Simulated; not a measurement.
# Cu12O6Cl12, r2SCAN: a self-consistent calculation at fixed positions

Program: an electronic-structure code (development build), plane waves with its own PAW datasets. The cell is a slab in vacuum. It was generated, and needn't be a real material.

## Input

Lengths are in Å, energies in eV and positions fractional. Keys for the starting density, mixing and convergence are left out.

```yaml
crystal:
  lattice:
    - [6.3247, 0.0, 0.0]
    - [-2.349683, 5.737901, 0.0]
    - [0.0, 0.0, 30.77274786]
  atoms:
    - { symbol: Cu, position: [0.878106, 0.086933, 0.28246762] }
    - { symbol: Cu, position: [0.404097, 0.514837, 0.44869956] }
    - { symbol: Cu, position: [0.971217, 0.939025, 0.61327662] }
    - { symbol: Cu, position: [0.676838, 0.304191, 0.36251807] }
    - { symbol: Cu, position: [0.236484, 0.778832, 0.53365333] }
    - { symbol: Cu, position: [0.778397, 0.198274, 0.70115844] }
    - { symbol: Cu, position: [0.692148, 0.829395, 0.36639816] }
    - { symbol: Cu, position: [0.205248, 0.277881, 0.53444101] }
    - { symbol: Cu, position: [0.779684, 0.70288, 0.69979969] }
    - { symbol: Cu, position: [0.164883, 0.303678, 0.366074] }
    - { symbol: Cu, position: [0.734564, 0.781387, 0.53225368] }
    - { symbol: Cu, position: [0.267074, 0.200801, 0.70286483] }
    - { symbol: O, position: [0.886955, 0.119237, 0.34343648] }
    - { symbol: O, position: [0.395295, 0.564609, 0.50823999] }
    - { symbol: O, position: [0.916876, 0.008297, 0.67327526] }
    - { symbol: O, position: [0.486145, 0.487139, 0.38547294] }
    - { symbol: O, position: [0.018464, 0.920642, 0.54878213] }
    - { symbol: O, position: [0.576246, 0.367886, 0.72161696] }
    - { symbol: Cl, position: [0.686449, 0.703488, 0.30034649] }
    - { symbol: Cl, position: [0.216141, 0.15862, 0.46291041] }
    - { symbol: Cl, position: [0.788494, 0.592448, 0.62323852] }
    - { symbol: Cl, position: [0.023522, 0.556484, 0.39339975] }
    - { symbol: Cl, position: [0.544386, 0.001509, 0.5589046] }
    - { symbol: Cl, position: [0.086934, 0.414169, 0.72378157] }
    - { symbol: Cl, position: [0.139891, 0.476237, 0.27621843] }
    - { symbol: Cl, position: [0.632452, 0.899586, 0.43834155] }
    - { symbol: Cl, position: [0.223039, 0.37306, 0.60085093] }
    - { symbol: Cl, position: [0.324975, 0.04763, 0.34216634] }
    - { symbol: Cl, position: [0.873119, 0.492846, 0.50617459] }
    - { symbol: Cl, position: [0.400151, 0.98405, 0.67086904] }
kpoints:
  mp_grid: { grid: [3, 3, 1], shift: [0.0, 0.5, 0.0] }
magnetization:
  spin_polarized: false
scf:
  occupations: { method: cold, width: 0.0287 }
  lower_state_search: "off"
hamiltonian:
  pseudopotentials: { kind: paw }
  xc: r2scan
efield:
  axis: 3
  dipole_correction: true
  amplitude: -0.186
basis:
  ecutwfc: 500
```

## Result

- Free energy: -95987.7207 eV per cell, -3199.5907 eV per atom (its zero depends on the PAW datasets)
- Energy extrapolated to zero smearing: -95987.7195 eV per cell
- Valence electrons: 348
- k-points at the start of the run: 5
- Spin: not polarised

Electrons near each atom are the smooth valence density's integral over a sphere (radii in Å: Cu 1.40, O 0.95, Cl 1.28). The spheres may overlap, only waves up to 11 Å⁻¹ are summed, and the values aren't ionic charges.

| Atom | Electrons |
|---|---|
| Cu 1 | 18.46 |
| Cu 2 | 18.95 |
| Cu 3 | 18.82 |
| Cu 4 | 18.41 |
| Cu 5 | 18.75 |
| Cu 6 | 18.92 |
| Cu 7 | 18.77 |
| Cu 8 | 18.80 |
| Cu 9 | 18.36 |
| Cu 10 | 18.89 |
| Cu 11 | 18.89 |
| Cu 12 | 18.88 |
| O 13 | 5.70 |
| O 14 | 5.64 |
| O 15 | 5.62 |
| O 16 | 5.59 |
| O 17 | 5.71 |
| O 18 | 5.55 |
| Cl 19 | 6.25 |
| Cl 20 | 6.28 |
| Cl 21 | 6.34 |
| Cl 22 | 6.22 |
| Cl 23 | 6.32 |
| Cl 24 | 6.41 |
| Cl 25 | 6.15 |
| Cl 26 | 6.21 |
| Cl 27 | 6.25 |
| Cl 28 | 6.21 |
| Cl 29 | 6.19 |
| Cl 30 | 6.29 |

Long-wave Fourier components of the smooth valence density, as the integral over the cell of the density times exp(-iG·r), in electrons:

| h k l | d, Å | Re | Im |
|---|---|---|---|
| 0 0 1 | 30.773 | -224 | 12.6 |
| 0 0 2 | 15.386 | 0.77 | 1.59 |
| 0 0 3 | 10.258 | 80.5 | -19.0 |
| 0 0 4 | 7.693 | 1.11 | -5.85 |
| 0 0 5 | 6.154 | -70.9 | 69.1 |
| 1 0 0 | 5.853 | 22.0 | 19.4 |
| 1 0 1 | 5.750 | 1.01 | 18.3 |
| 1 0 -1 | 5.750 | -10.5 | -5.97 |
| 0 1 0 | 5.738 | 11.7 | -21.7 |
| 0 1 1 | 5.641 | -7.17 | 6.89 |
| 0 1 -1 | 5.641 | 5.58 | -18.4 |
| 1 0 2 | 5.471 | -30.4 | -82.1 |
| 1 0 -2 | 5.471 | -13.3 | -17.9 |
| 0 1 2 | 5.376 | 2.48 | 17.3 |

This state isn't known to be the ground state.
